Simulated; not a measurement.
# Mo2Al2B2, RPBE: a self-consistent calculation at fixed positions

Program: an electronic-structure code (development build), plane waves with its own PAW datasets. The cell is strained, with displaced atoms. It was generated, and needn't be a real material.

## Input

Lengths are in Å, energies in eV and positions fractional. Keys for the starting density, mixing and convergence are left out.

```yaml
crystal:
  lattice:
    - [3.291648, 0.035439, -0.002692]
    - [1.568702, -7.133935, -0.017066]
    - [0.002604, -0.006987, -3.171664]
  atoms:
    - { symbol: Mo, position: [0.393408, 0.187493, 0.761535] }
    - { symbol: Mo, position: [0.58896, 0.830294, 0.259118] }
    - { symbol: Al, position: [0.197659, 0.596052, 0.750373] }
    - { symbol: Al, position: [0.819864, 0.395032, 0.266679] }
    - { symbol: B, position: [0.94427, 0.053036, 0.218704] }
    - { symbol: B, position: [0.025675, 0.941728, 0.711675] }
kpoints:
  mp_grid: { grid: [6, 3, 6], shift: [0.0, 0.0, 0.0] }
magnetization:
  spin_polarized: false
scf:
  occupations: { method: fermi_dirac }
  lower_state_search: "off"
hamiltonian:
  pseudopotentials: { kind: paw }
  xc: rpbe
basis:
  ecutwfc: 420
```

## Result

- Free energy: -11323.1954 eV per cell, -1887.1992 eV per atom (its zero depends on the PAW datasets)
- Energy extrapolated to zero smearing: -11323.1703 eV per cell
- Valence electrons: 40
- k-points at the start of the run: 56
- Spin: not polarised

Electrons near each atom are the smooth valence density's integral over a sphere (radii in Å: Mo 1.40, Al 1.40, B 1.15). The spheres may overlap, only waves up to 11 Å⁻¹ are summed, and the values aren't ionic charges.

| Atom | Electrons |
|---|---|
| Mo 1 | 12.81 |
| Mo 2 | 12.85 |
| Al 3 | 2.29 |
| Al 4 | 2.40 |
| B 5 | 3.24 |
| B 6 | 3.20 |

Long-wave Fourier components of the smooth valence density, as the integral over the cell of the density times exp(-iG·r), in electrons:

| h k l | d, Å | Re | Im |
|---|---|---|---|
| 0 1 0 | 7.150 | 12.0 | -0.64 |
| 0 2 0 | 3.575 | -8.05 | 1.42 |
| 1 0 0 | 3.223 | -10.1 | -0.48 |
| 1 1 0 | 3.192 | -11.1 | 0.34 |
| 0 0 1 | 3.172 | -0.02 | -0.02 |
| 0 1 1 | 2.904 | 12.0 | -1.88 |
| 0 1 -1 | 2.894 | -12.0 | -0.26 |
| 1 -1 0 | 2.736 | 3.75 | 0.48 |
| 1 2 0 | 2.681 | 2.45 | 0.23 |
| 0 3 0 | 2.384 | -10.0 | 1.93 |
| 0 2 1 | 2.378 | 7.75 | -1.90 |
| 0 2 -1 | 2.367 | -7.97 | 0.20 |
| 1 0 1 | 2.261 | 6.40 | 0.05 |
| 1 0 -1 | 2.260 | -6.57 | -0.68 |

This state isn't known to be the ground state.
